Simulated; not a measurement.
# Pd3S8P2, r2SCAN: a self-consistent calculation at fixed positions

Program: an electronic-structure code (development build), plane waves with its own PAW datasets. The cell is disordered. It was generated, and needn't be a real material.

## Input

Lengths are in Å, energies in eV and positions fractional. Keys for the starting density, mixing and convergence are left out.

```yaml
crystal:
  lattice:
    - [7.060835, -1.15929, 1.149012]
    - [0.573659, 5.586328, -0.848025]
    - [0.887659, 0.19992, 7.618489]
  atoms:
    - { symbol: Pd, position: [0.143033, 0.063326, 0.972373] }
    - { symbol: Pd, position: [0.753407, 0.129202, 0.31631] }
    - { symbol: Pd, position: [0.386889, 0.612257, 0.954447] }
    - { symbol: S, position: [0.793934, 0.783581, 0.924001] }
    - { symbol: S, position: [0.814555, 0.311124, 0.950514] }
    - { symbol: S, position: [0.449463, 0.703189, 0.348959] }
    - { symbol: S, position: [0.857805, 0.62949, 0.236775] }
    - { symbol: S, position: [0.24797, 0.104613, 0.483803] }
    - { symbol: S, position: [0.721129, 0.443599, 0.657258] }
    - { symbol: P, position: [0.520139, 0.006212, 0.69276] }
    - { symbol: P, position: [0.137427, 0.556493, 0.622739] }
    - { symbol: S, position: [0.450723, 0.213163, 0.146518] }
    - { symbol: S, position: [0.894878, 0.873079, 0.565689] }
kpoints:
  mp_grid: { grid: [3, 3, 3], shift: [0.0, 0.0, 0.5] }
magnetization:
  spin_polarized: false
scf:
  occupations: { method: fermi_dirac }
  lower_state_search: "off"
hamiltonian:
  pseudopotentials: { kind: paw }
  xc: r2scan
basis:
  ecutwfc: 500
```

## Result

- Free energy: -29707.8691 eV per cell, -2285.2207 eV per atom (its zero depends on the PAW datasets)
- Energy extrapolated to zero smearing: -29707.6814 eV per cell
- Valence electrons: 112
- k-points at the start of the run: 14
- Spin: not polarised

Electrons near each atom are the smooth valence density's integral over a sphere (radii in Å: Pd 1.40, S 1.32, P 1.39). The spheres may overlap, only waves up to 11 Å⁻¹ are summed, and the values aren't ionic charges.

| Atom | Electrons |
|---|---|
| Pd 1 | 16.84 |
| Pd 2 | 16.85 |
| Pd 3 | 16.81 |
| S 4 | 4.91 |
| S 5 | 4.90 |
| S 6 | 4.86 |
| S 7 | 4.88 |
| S 8 | 4.89 |
| S 9 | 4.94 |
| P 10 | 3.76 |
| P 11 | 3.74 |
| S 12 | 4.88 |
| S 13 | 4.93 |

Long-wave Fourier components of the smooth valence density, as its integral over the cell times exp(-iG·r), in electrons:

| h k l | d, Å | Re | Im |
|---|---|---|---|
| 0 0 1 | 7.364 | 18.5 | -4.61 |
| 1 0 0 | 6.975 | -3.23 | 3.68 |
| 1 0 1 | 5.883 | 11.1 | -16.2 |
| 0 1 0 | 5.636 | 11.8 | -3.73 |
| 0 1 -1 | 4.690 | 6.15 | 11.9 |
| 1 0 -1 | 4.513 | -14.8 | -20.1 |
| 1 -1 0 | 4.508 | 5.69 | 7.49 |
| 1 -1 1 | 4.340 | 20.5 | 10.6 |
| 0 1 1 | 4.288 | -13.4 | -5.15 |
| 1 1 0 | 4.269 | 20.7 | -4.69 |
| 1 1 1 | 3.844 | 21.1 | -17.6 |
| 0 0 2 | 3.682 | 16.6 | 17.0 |
| 1 0 2 | 3.673 | 2.42 | -29.6 |
| 1 1 -1 | 3.559 | 2.33 | -11.0 |

This state isn't known to be the ground state.
